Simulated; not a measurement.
# Au2Br6Cs2, r2SCAN: a self-consistent calculation at fixed positions

Program: an electronic-structure code (development build), plane waves with its own PAW datasets. The cell matches entry 2206091 of the Crystallography Open Database, at 1.000 times its volume per atom.

## Input

Lengths are in Å, energies in eV and positions fractional. Keys for the starting density, mixing and convergence are left out.

```yaml
crystal:
  lattice:
    - [0.0, 7.759529, 0.0]
    - [7.759529, 0.0, 0.0]
    - [3.879764, 3.879764, -5.65419]
  atoms:
    - { symbol: Au, position: [0.0, 0.0, 0.0] }
    - { symbol: Au, position: [0.5, 0.5, 0.0] }
    - { symbol: Br, position: [0.222, 0.222, 0.0] }
    - { symbol: Br, position: [0.222, 0.778, 0.0] }
    - { symbol: Br, position: [0.778, 0.778, 0.0] }
    - { symbol: Br, position: [0.778, 0.222, 0.0] }
    - { symbol: Br, position: [0.7122, 0.7122, 0.5756] }
    - { symbol: Br, position: [0.2878, 0.2878, 0.4244] }
    - { symbol: Cs, position: [0.75, 0.25, 0.5] }
    - { symbol: Cs, position: [0.25, 0.75, 0.5] }
kpoints:
  mp_grid: { grid: [3, 3, 3], shift: [0.0, 0.0, 0.5] }
magnetization:
  spin_polarized: false
scf:
  occupations: { method: gaussian, width: 0.0225 }
  lower_state_search: "off"
hamiltonian:
  pseudopotentials: { kind: paw }
  xc: r2scan
basis:
  ecutwfc: 500
```

## Result

- Free energy: -54466.3768 eV per cell, -5446.6377 eV per atom (its zero depends on the PAW datasets)
- Energy extrapolated to zero smearing: -54466.3768 eV per cell
- Valence electrons: 98
- k-points at the start of the run: 6
- Spin: not polarised

Electrons near each atom are the smooth valence density's integral over a sphere (radii in Å: Au 1.40, Br 1.40, Cs 1.40). The spheres may overlap, only waves up to 11 Å⁻¹ are summed, and the values aren't ionic charges.

| Atom | Electrons |
|---|---|
| Au 1 | 17.98 |
| Au 2 | 17.87 |
| Br 3 | 6.13 |
| Br 4 | 6.13 |
| Br 5 | 6.13 |
| Br 6 | 6.13 |
| Br 7 | 6.17 |
| Br 8 | 6.17 |
| Cs 9 | 6.67 |
| Cs 10 | 6.67 |

Long-wave Fourier components of the smooth valence density, as its integral over the cell times exp(-iG·r), in electrons:

| h k l | d, Å | Re | Im |
|---|---|---|---|
| 0 1 0 | 6.398 | 1.24 | 0.00 |
| 0 1 1 | 6.398 | 1.24 | 0.00 |
| 1 0 0 | 6.398 | 1.24 | 0.00 |
| 1 0 1 | 6.398 | 1.24 | 0.00 |
| 0 0 1 | 5.654 | 32.2 | 0.00 |
| 1 1 1 | 5.487 | 31.5 | 0.00 |
| 1 -1 0 | 5.487 | 31.5 | 0.00 |
| 1 1 0 | 3.938 | 30.2 | 0.00 |
| 1 1 2 | 3.938 | 30.2 | 0.00 |
| 1 -1 1 | 3.938 | 30.2 | 0.00 |
| 1 -1 -1 | 3.938 | 30.2 | 0.00 |
| 0 2 1 | 3.880 | 29.6 | 0.00 |
| 2 0 1 | 3.880 | 29.6 | 0.00 |
| 0 1 2 | 3.391 | 6.96 | 0.00 |

This state isn't known to be the ground state.
